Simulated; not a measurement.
# S6KGe2In, a composed functional: a self-consistent calculation at fixed positions

Program: an electronic-structure code (development build), plane waves with its own PAW datasets. The cell is a crystal's, with a point defect. It was generated, and needn't be a real material.

## Input

Lengths are in Å, energies in eV and positions fractional. Keys for the starting density, mixing and convergence are left out.

```yaml
crystal:
  lattice:
    - [4.266299, 4.810487, 0.10968]
    - [4.336575, -4.872177, 0.207409]
    - [0.735079, 0.054273, -6.202628]
  atoms:
    - { symbol: S, position: [0.707023, 0.632608, 0.302584] }
    - { symbol: S, position: [0.36809, 0.290056, 0.71077] }
    - { symbol: S, position: [0.892049, 0.5201, 0.823344] }
    - { symbol: K, position: [0.904906, 0.084802, 0.49426] }
    - { symbol: Ge, position: [0.974431, 0.635393, 0.088979] }
    - { symbol: Ge, position: [0.354001, 0.035681, 0.912148] }
    - { symbol: In, position: [0.503362, 0.503287, 0.990575] }
    - { symbol: S, position: [0.035404, 0.971711, 0.008105] }
    - { symbol: S, position: [0.18148, 0.528356, 0.258928] }
    - { symbol: S, position: [0.467093, 0.825162, 0.748234] }
kpoints:
  mp_grid: { grid: [3, 3, 3], shift: [0.0, 0.0, 0.0] }
magnetization:
  spin_polarized: false
scf:
  occupations: { method: tetrahedron }
  lower_state_search: "off"
hamiltonian:
  pseudopotentials: { kind: paw }
  xc: { exchange: r2scan, correlation: pbe }
basis:
  ecutwfc: 500
```

## Result

- Free energy: -21196.9388 eV per cell, -2119.6939 eV per atom (its zero depends on the PAW datasets)
- Valence electrons: 86
- k-points at the start of the run: 14
- Spin: not polarised

Electrons near each atom are the smooth valence density's integral over a sphere (radii in Å: S 1.32, K 1.40, Ge 1.40, In 1.40). The spheres may overlap, only waves up to 11 Å⁻¹ are summed, and the values aren't ionic charges.

| Atom | Electrons |
|---|---|
| S 1 | 5.51 |
| S 2 | 5.58 |
| S 3 | 5.69 |
| K 4 | 7.80 |
| Ge 5 | 14.42 |
| Ge 6 | 13.97 |
| In 7 | 11.46 |
| S 8 | 5.58 |
| S 9 | 5.70 |
| S 10 | 5.66 |

Long-wave Fourier components of the smooth valence density, as its integral over the cell times exp(-iG·r), in electrons:

| h k l | d, Å | Re | Im |
|---|---|---|---|
| 0 1 0 | 6.473 | -8.36 | 8.95 |
| 1 0 0 | 6.370 | 1.32 | -5.78 |
| 0 0 1 | 6.225 | 28.7 | 4.70 |
| 1 -1 0 | 4.840 | 5.43 | -16.2 |
| 1 0 1 | 4.623 | 2.49 | -25.4 |
| 0 1 1 | 4.600 | 0.63 | 22.7 |
| 0 1 -1 | 4.382 | -17.9 | -3.35 |
| 1 0 -1 | 4.298 | -12.0 | 5.32 |
| 1 1 0 | 4.290 | -7.38 | -2.50 |
| 1 -1 1 | 3.857 | 1.59 | -25.0 |
| 1 -1 -1 | 3.786 | -4.89 | -21.5 |
| 1 1 1 | 3.675 | 2.07 | -4.58 |
| 1 1 -1 | 3.405 | -17.0 | 0.75 |
| 0 2 0 | 3.237 | 22.1 | -19.0 |

This state isn't known to be the ground state.
